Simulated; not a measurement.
# Dy2In2, r2SCAN: a self-consistent calculation at fixed positions

Program: an electronic-structure code (development build), plane waves with its own PAW datasets. The cell is a known structure type with other elements put in, at an estimated volume. It was generated, and needn't be a real material.

## Input

Lengths are in Å, energies in eV and positions fractional. Keys for the starting density, mixing and convergence are left out.

```yaml
crystal:
  lattice:
    - [0.0, 3.00736054, 3.00736054]
    - [3.00736054, 0.0, 3.00736054]
    - [6.01472107, 6.01472107, 0.0]
  atoms:
    - { symbol: Dy, position: [0.0, 0.0, 0.0], spin: 5.0 }
    - { symbol: Dy, position: [0.0, 0.0, 0.5], spin: 5.0 }
    - { symbol: In, position: [0.5, 0.5, 0.25], spin: 0.0 }
    - { symbol: In, position: [0.5, 0.5, 0.75], spin: 0.0 }
kpoints:
  mp_grid: { grid: [5, 5, 3], shift: [0.5, 0.5, 0.5] }
magnetization:
  spin_polarized: true
scf:
  occupations: { method: gaussian, width: 0.2695 }
hamiltonian:
  pseudopotentials: { kind: paw }
  xc: r2scan
basis:
  ecutwfc: 500
```

## Result

- Free energy: -32460.4610 eV per cell, -8115.1153 eV per atom (its zero depends on the PAW datasets)
- Energy extrapolated to zero smearing: -32460.3278 eV per cell
- Valence electrons: 66
- k-points at the start of the run: 38 (the crystal's symmetry wasn't imposed)
- Spin: collinear
- Total spin moment of the cell: about 10.8 μB

Electrons near each atom are the smooth valence density's integral over a sphere (radii in Å: Dy 1.40, In 1.40). The spheres may overlap, only waves up to 11 Å⁻¹ are summed, and the values aren't ionic charges. The spin moments are the program's own, from other spheres that don't overlap.

| Atom | Electrons | Spin moment, μB |
|---|---|---|
| Dy 1 | 17.82 | 4.95 |
| Dy 2 | 17.82 | 4.95 |
| In 3 | 11.67 | 0.13 |
| In 4 | 11.67 | 0.13 |

Long-wave Fourier components of the smooth valence density, as its integral over the cell times exp(-iG·r), in electrons:

| h k l | d, Å | Re | Im |
|---|---|---|---|
| 0 1 0 | 3.473 | 10.5 | 0.00 |
| 1 0 0 | 3.473 | 10.5 | 0.00 |
| 1 1 2 | 3.473 | 10.5 | 0.00 |
| 0 0 2 | 3.473 | 10.5 | 0.00 |
| 1 1 0 | 3.007 | 40.1 | 0.00 |
| 1 0 2 | 3.007 | 40.1 | 0.00 |
| 0 1 2 | 3.007 | 40.1 | 0.00 |
| 1 -1 0 | 2.127 | 28.9 | 0.00 |
| 2 1 2 | 2.127 | 28.8 | 0.00 |
| 1 2 2 | 2.127 | 28.8 | 0.00 |
| 0 1 -2 | 2.127 | 28.8 | 0.00 |
| 1 0 -2 | 2.127 | 28.8 | 0.00 |
| 1 1 4 | 2.127 | 28.9 | 0.00 |
| 2 2 2 | 1.813 | 7.05 | 0.00 |

A later search on this cell and these settings reached a state 2.6 meV per atom lower, so the state above isn't the ground state. An open f shell has many self-consistent states, and a run often ends in a higher one.
